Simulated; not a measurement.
# Tl4Pb2Hf2S8, r2SCAN: a self-consistent calculation at fixed positions

Program: an electronic-structure code (development build), plane waves with its own PAW datasets. The cell is strained, with displaced atoms. It was generated, and needn't be a real material.

## Input

Lengths are in Å, energies in eV and positions fractional. Keys for the starting density, mixing and convergence are left out.

```yaml
crystal:
  lattice:
    - [-0.023566, 8.223099, 0.084295]
    - [7.78768, -4.133709, -0.007012]
    - [2.196983, -0.071259, -6.549443]
  atoms:
    - { symbol: Tl, position: [0.6118, 0.493491, 0.75903] }
    - { symbol: Tl, position: [0.134025, 0.505566, 0.729716] }
    - { symbol: Tl, position: [0.371568, 0.499679, 0.21213] }
    - { symbol: Tl, position: [0.872975, 0.49421, 0.272996] }
    - { symbol: Pb, position: [0.629443, 0.004632, 0.74455] }
    - { symbol: Pb, position: [0.371703, 0.99635, 0.259897] }
    - { symbol: Hf, position: [0.110456, 0.997666, 0.758644] }
    - { symbol: Hf, position: [0.882201, 0.013219, 0.235549] }
    - { symbol: S, position: [0.196756, 0.183602, 0.997659] }
    - { symbol: S, position: [0.996353, 0.807319, 0.50515] }
    - { symbol: S, position: [0.809249, 0.81933, 0.013289] }
    - { symbol: S, position: [0.992396, 0.185702, 0.496627] }
    - { symbol: S, position: [0.450121, 0.209225, 0.536857] }
    - { symbol: S, position: [0.216985, 0.76767, 0.960312] }
    - { symbol: S, position: [0.552043, 0.783045, 0.462088] }
    - { symbol: S, position: [0.775519, 0.224926, 0.024629] }
kpoints:
  mp_grid: { grid: [3, 3, 3], shift: [0.0, 0.0, 0.5] }
magnetization:
  spin_polarized: false
scf:
  occupations: { method: fermi_dirac }
  lower_state_search: "off"
hamiltonian:
  pseudopotentials: { kind: paw }
  xc: r2scan
basis:
  ecutwfc: 500
```

## Result

- Free energy: -108405.2031 eV per cell, -6775.3252 eV per atom (its zero depends on the PAW datasets)
- Energy extrapolated to zero smearing: -108405.2031 eV per cell
- Valence electrons: 180
- k-points at the start of the run: 14
- Spin: not polarised

Electrons near each atom are the smooth valence density's integral over a sphere (radii in Å: Tl 1.40, Pb 1.40, Hf 1.40, S 1.32). The spheres may overlap, only waves up to 11 Å⁻¹ are summed, and the values aren't ionic charges.

| Atom | Electrons |
|---|---|
| Tl 1 | 11.16 |
| Tl 2 | 11.17 |
| Tl 3 | 11.15 |
| Tl 4 | 11.16 |
| Pb 5 | 11.83 |
| Pb 6 | 11.82 |
| Hf 7 | 23.79 |
| Hf 8 | 23.85 |
| S 9 | 5.43 |
| S 10 | 5.35 |
| S 11 | 5.44 |
| S 12 | 5.41 |
| S 13 | 5.29 |
| S 14 | 5.29 |
| S 15 | 5.29 |
| S 16 | 5.32 |

Long-wave Fourier components of the smooth valence density, as its integral over the cell times exp(-iG·r), in electrons:

| h k l | d, Å | Re | Im |
|---|---|---|---|
| 0 1 0 | 7.383 | 38.7 | -2.01 |
| 1 0 0 | 7.186 | 24.0 | 0.11 |
| 1 -1 0 | 7.181 | 22.3 | 2.73 |
| 0 0 1 | 6.558 | 2.50 | 0.56 |
| 0 1 1 | 5.909 | -0.03 | -0.68 |
| 1 -1 -1 | 5.314 | -14.5 | 0.32 |
| 1 0 1 | 5.207 | 20.5 | -1.36 |
| 1 0 -1 | 4.548 | -13.6 | -0.54 |
| 1 -1 1 | 4.478 | 20.6 | 3.95 |
| 0 1 -1 | 4.282 | 2.84 | -0.17 |
| 1 1 0 | 4.225 | 22.0 | 1.65 |
| 1 -2 0 | 4.221 | 16.9 | 1.82 |
| 2 -1 0 | 4.111 | 0.93 | 0.32 |
| 1 -2 -1 | 4.111 | -16.9 | -1.66 |

This state isn't known to be the ground state.
